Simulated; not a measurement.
# Cu2Al2Br8, r2SCAN: a self-consistent calculation at fixed positions

Program: an electronic-structure code (development build), plane waves with its own PAW datasets. The cell is strained, with displaced atoms. It was generated, and needn't be a real material.

## Input

Lengths are in Å, energies in eV and positions fractional. Keys for the starting density, mixing and convergence are left out.

```yaml
crystal:
  lattice:
    - [5.753192, -0.010816, 0.000219]
    - [-0.010816, 5.658375, -0.013981]
    - [0.000405, -0.025865, 10.601332]
  atoms:
    - { symbol: Cu, position: [0.515758, 0.540946, 0.501012] }
    - { symbol: Cu, position: [0.476734, 0.478947, 0.023148] }
    - { symbol: Al, position: [0.494003, 0.035186, 0.264371] }
    - { symbol: Al, position: [0.035128, 0.489206, 0.75084] }
    - { symbol: Br, position: [0.713833, 0.197731, 0.375177] }
    - { symbol: Br, position: [0.208474, 0.300379, 0.619262] }
    - { symbol: Br, position: [0.276123, 0.793053, 0.366783] }
    - { symbol: Br, position: [0.7716, 0.738841, 0.606571] }
    - { symbol: Br, position: [0.746193, 0.761002, 0.10522] }
    - { symbol: Br, position: [0.216794, 0.717019, 0.872035] }
    - { symbol: Br, position: [0.264747, 0.237193, 0.141393] }
    - { symbol: Br, position: [0.721164, 0.268323, 0.863528] }
kpoints:
  mp_grid: { grid: [3, 3, 2], shift: [0.0, 0.0, 0.0] }
magnetization:
  spin_polarized: false
scf:
  occupations: { method: fermi_dirac }
  lower_state_search: "off"
hamiltonian:
  pseudopotentials: { kind: paw }
  xc: r2scan
basis:
  ecutwfc: 500
```

## Result

- Free energy: -36694.5715 eV per cell, -3057.8810 eV per atom (its zero depends on the PAW datasets)
- Energy extrapolated to zero smearing: -36694.5715 eV per cell
- Valence electrons: 100
- k-points at the start of the run: 10
- Spin: not polarised

Electrons near each atom are the smooth valence density's integral over a sphere (radii in Å: Cu 1.40, Al 1.40, Br 1.40). The spheres may overlap, only waves up to 11 Å⁻¹ are summed, and the values aren't ionic charges.

| Atom | Electrons |
|---|---|
| Cu 1 | 18.61 |
| Cu 2 | 18.62 |
| Al 3 | 3.12 |
| Al 4 | 2.81 |
| Br 5 | 6.38 |
| Br 6 | 6.34 |
| Br 7 | 6.28 |
| Br 8 | 6.27 |
| Br 9 | 6.11 |
| Br 10 | 6.28 |
| Br 11 | 6.34 |
| Br 12 | 6.14 |

Long-wave Fourier components of the smooth valence density, as the integral over the cell of the density times exp(-iG·r), in electrons:

| h k l | d, Å | Re | Im |
|---|---|---|---|
| 0 0 1 | 10.601 | -1.16 | -2.93 |
| 1 0 0 | 5.753 | -35.2 | -0.90 |
| 0 1 0 | 5.658 | -33.9 | 2.07 |
| 0 0 2 | 5.301 | 30.8 | -4.60 |
| 1 0 1 | 5.057 | -1.13 | 4.62 |
| 1 0 -1 | 5.056 | 1.19 | -12.5 |
| 0 1 -1 | 5.002 | -0.87 | -0.17 |
| 0 1 1 | 4.982 | -2.32 | -11.7 |
| 1 -1 0 | 4.042 | 29.6 | 2.63 |
| 1 1 0 | 4.027 | 27.3 | 2.42 |
| 1 0 2 | 3.898 | -31.2 | 4.15 |
| 1 0 -2 | 3.898 | -30.0 | 0.25 |
| 0 1 -2 | 3.878 | -30.3 | -2.16 |
| 0 1 2 | 3.859 | -31.1 | 11.9 |

This state isn't known to be the ground state.
